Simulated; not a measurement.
# As4Ge2Sn2, a composed functional: a self-consistent calculation at fixed positions

Program: an electronic-structure code (development build), plane waves with its own PAW datasets. The cell is a known structure type with other elements put in, then strained and with its atoms displaced. It was generated, and needn't be a real material.

## Input

Lengths are in Å, energies in eV and positions fractional. Keys for the starting density, mixing and convergence are left out.

```yaml
crystal:
  lattice:
    - [0.16062, 5.955117, -0.109183]
    - [5.835159, 0.16062, -0.027064]
    - [3.0245, 3.165222, -5.911429]
  atoms:
    - { symbol: As, position: [0.342519, 0.398046, 0.758076] }
    - { symbol: As, position: [0.643001, 0.177952, 0.189074] }
    - { symbol: As, position: [0.947814, 0.863399, 0.748042] }
    - { symbol: As, position: [0.132711, 0.622127, 0.230929] }
    - { symbol: Ge, position: [0.527692, 0.549767, 0.963121] }
    - { symbol: Ge, position: [0.255971, 0.767094, 0.54531] }
    - { symbol: Sn, position: [0.023631, 0.033495, 0.981985] }
    - { symbol: Sn, position: [0.720464, 0.20659, 0.538597] }
kpoints:
  mp_grid: { grid: [2, 2, 2], shift: [0, 0, 0] }
magnetization:
  spin_polarized: false
scf:
  occupations: { method: fermi_dirac }
hamiltonian:
  pseudopotentials: { kind: paw }
  xc: { exchange: pbesol, correlation: pbesol, exx: { coeff: 0.056 } }
basis:
  ecutwfc: 420
```

## Result

The hybrid ran on the mesh above. Its free energy and density were then corrected to a 4×4×3 mesh, by adding the change that a PBEsol run showed between the two meshes.

- Free energy: -39682.4191 eV per cell, -4960.3024 eV per atom (its zero depends on the PAW datasets)
- Valence electrons: 116
- k-points at the start of the run: 8
- Spin: not polarised

Electrons near each atom are the smooth valence density's integral over a sphere (radii in Å: As 1.40, Ge 1.40, Sn 1.40). The spheres may overlap, only waves up to 11 Å⁻¹ are summed, and the values aren't ionic charges.

| Atom | Electrons |
|---|---|
| As 1 | 14.39 |
| As 2 | 14.13 |
| As 3 | 14.61 |
| As 4 | 14.02 |
| Ge 5 | 12.96 |
| Ge 6 | 13.43 |
| Sn 7 | 12.60 |
| Sn 8 | 12.20 |

Long-wave Fourier components of the smooth valence density, as its integral over the cell times exp(-iG·r), in electrons:

| h k l | d, Å | Re | Im |
|---|---|---|---|
| 0 0 1 | 5.840 | 7.46 | 11.5 |
| 1 0 1 | 5.378 | 6.56 | 5.08 |
| 0 1 1 | 5.231 | -9.34 | -1.65 |
| 1 0 0 | 5.222 | 2.54 | -6.67 |
| 0 1 0 | 5.199 | -1.65 | 1.92 |
| 1 1 1 | 4.280 | 1.31 | 1.72 |
| 1 -1 0 | 4.054 | -2.22 | -1.50 |
| 1 1 2 | 3.506 | 37.9 | -51.0 |
| 1 1 0 | 3.401 | 44.1 | 36.0 |
| 1 -1 1 | 3.361 | 32.2 | 39.6 |
| 1 0 2 | 3.313 | -5.65 | 7.01 |
| 1 -1 -1 | 3.300 | 31.9 | -36.6 |
| 0 1 2 | 3.249 | 4.70 | -6.52 |
| 0 1 -1 | 3.226 | 0.61 | -4.73 |

This state isn't known to be the ground state.
